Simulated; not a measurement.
# Cd2Pd6O8, a composed functional +U: a self-consistent calculation at fixed positions

Program: an electronic-structure code (development build), plane waves with its own PAW datasets. The cell is a slab in vacuum. It was generated, and needn't be a real material.

## Input

Lengths are in Å, energies in eV and positions fractional. Keys for the starting density, mixing and convergence are left out.

```yaml
crystal:
  lattice:
    - [5.775829, 0.0, 0.0]
    - [-0.011223, 5.795584, 0.0]
    - [0.0, 0.0, 21.61185237]
  atoms:
    - { symbol: Cd, position: [0.005544, 0.001192, 0.46852376] }
    - { symbol: Cd, position: [0.484353, 0.492776, 0.6066973] }
    - { symbol: Pd, position: [0.010908, 0.506308, 0.5358742], spin: 1.0 }
    - { symbol: Pd, position: [0.741124, 0.995133, 0.60451562], spin: -1.0 }
    - { symbol: Pd, position: [0.969954, 0.505606, 0.40168592], spin: 1.0 }
    - { symbol: Pd, position: [0.258092, 0.019545, 0.58913485], spin: -1.0 }
    - { symbol: Pd, position: [0.478934, 0.762912, 0.45896579], spin: 1.0 }
    - { symbol: Pd, position: [0.498794, 0.261655, 0.46798895], spin: -1.0 }
    - { symbol: O, position: [0.258857, 0.255383, 0.53886951] }
    - { symbol: O, position: [0.755634, 0.702007, 0.52709984] }
    - { symbol: O, position: [0.757022, 0.230982, 0.39330271] }
    - { symbol: O, position: [0.259884, 0.778531, 0.40272158] }
    - { symbol: O, position: [0.72598, 0.755797, 0.39848883] }
    - { symbol: O, position: [0.236927, 0.243654, 0.39535051] }
    - { symbol: O, position: [0.289461, 0.750301, 0.52919074] }
    - { symbol: O, position: [0.755381, 0.207991, 0.52756804] }
kpoints:
  mp_grid: { grid: [3, 3, 1], shift: [0.0, 0.0, 0.0] }
magnetization:
  spin_polarized: true
scf:
  occupations: { method: cold, width: 0.0619 }
hamiltonian:
  pseudopotentials: { kind: paw }
  xc: { exchange: rpbe, correlation: none }
  hubbard:
    projectors: all-electron-ortho-atomic
    sites: [{ species: Pd, l: d, u_eff: 2.77 }]
efield:
  axis: 3
  dipole_correction: true
  amplitude: -0.01
basis:
  ecutwfc: 420
```

## Result

- Free energy: -62336.8075 eV per cell, -3896.0505 eV per atom (its zero depends on the PAW datasets)
- Energy extrapolated to zero smearing: -62336.8101 eV per cell
- Valence electrons: 196
- k-points at the start of the run: 5
- Spin: collinear
- Total spin moment of the cell: about 2.0 μB

Electrons near each atom are the smooth valence density's integral over a sphere (radii in Å: Cd 1.40, Pd 1.40, O 0.95). The spheres may overlap, only waves up to 11 Å⁻¹ are summed, and the values aren't ionic charges. The spin moments are the program's own, from other spheres that don't overlap.

| Atom | Electrons | Spin moment, μB |
|---|---|---|
| Cd 1 | 18.56 | 0.01 |
| Cd 2 | 18.53 | 0.05 |
| Pd 3 | 17.53 | 0.01 |
| Pd 4 | 17.04 | -0.49 |
| Pd 5 | 17.22 | 0.17 |
| Pd 6 | 17.74 | -0.18 |
| Pd 7 | 18.16 | 0.29 |
| Pd 8 | 17.34 | 0.07 |
| O 9 | 5.82 | 0.02 |
| O 10 | 5.63 | 0.02 |
| O 11 | 5.40 | 0.45 |
| O 12 | 5.58 | 0.42 |
| O 13 | 5.50 | 0.50 |
| O 14 | 5.37 | 0.54 |
| O 15 | 5.70 | 0.01 |
| O 16 | 5.62 | -0.06 |

Long-wave Fourier components of the smooth valence density, as its integral over the cell times exp(-iG·r), in electrons:

| h k l | d, Å | Re | Im |
|---|---|---|---|
| 0 0 1 | 21.612 | -173 | 4.45 |
| 0 0 2 | 10.806 | 114 | -5.78 |
| 0 0 3 | 7.204 | -43.6 | 2.87 |
| 0 1 0 | 5.796 | 1.87 | -1.47 |
| 1 0 0 | 5.776 | -3.66 | -2.40 |
| 0 1 1 | 5.598 | -0.29 | 8.59 |
| 0 1 -1 | 5.598 | -4.69 | -6.55 |
| 1 0 1 | 5.580 | 3.74 | -10.1 |
| 1 0 -1 | 5.580 | 0.54 | 16.8 |
| 0 0 4 | 5.403 | -13.1 | 2.93 |
| 0 1 2 | 5.107 | -0.17 | -10.6 |
| 0 1 -2 | 5.107 | 7.91 | 10.6 |
| 1 0 2 | 5.094 | -1.72 | 13.4 |
| 1 0 -2 | 5.094 | 4.77 | -24.0 |

This state isn't known to be the ground state.
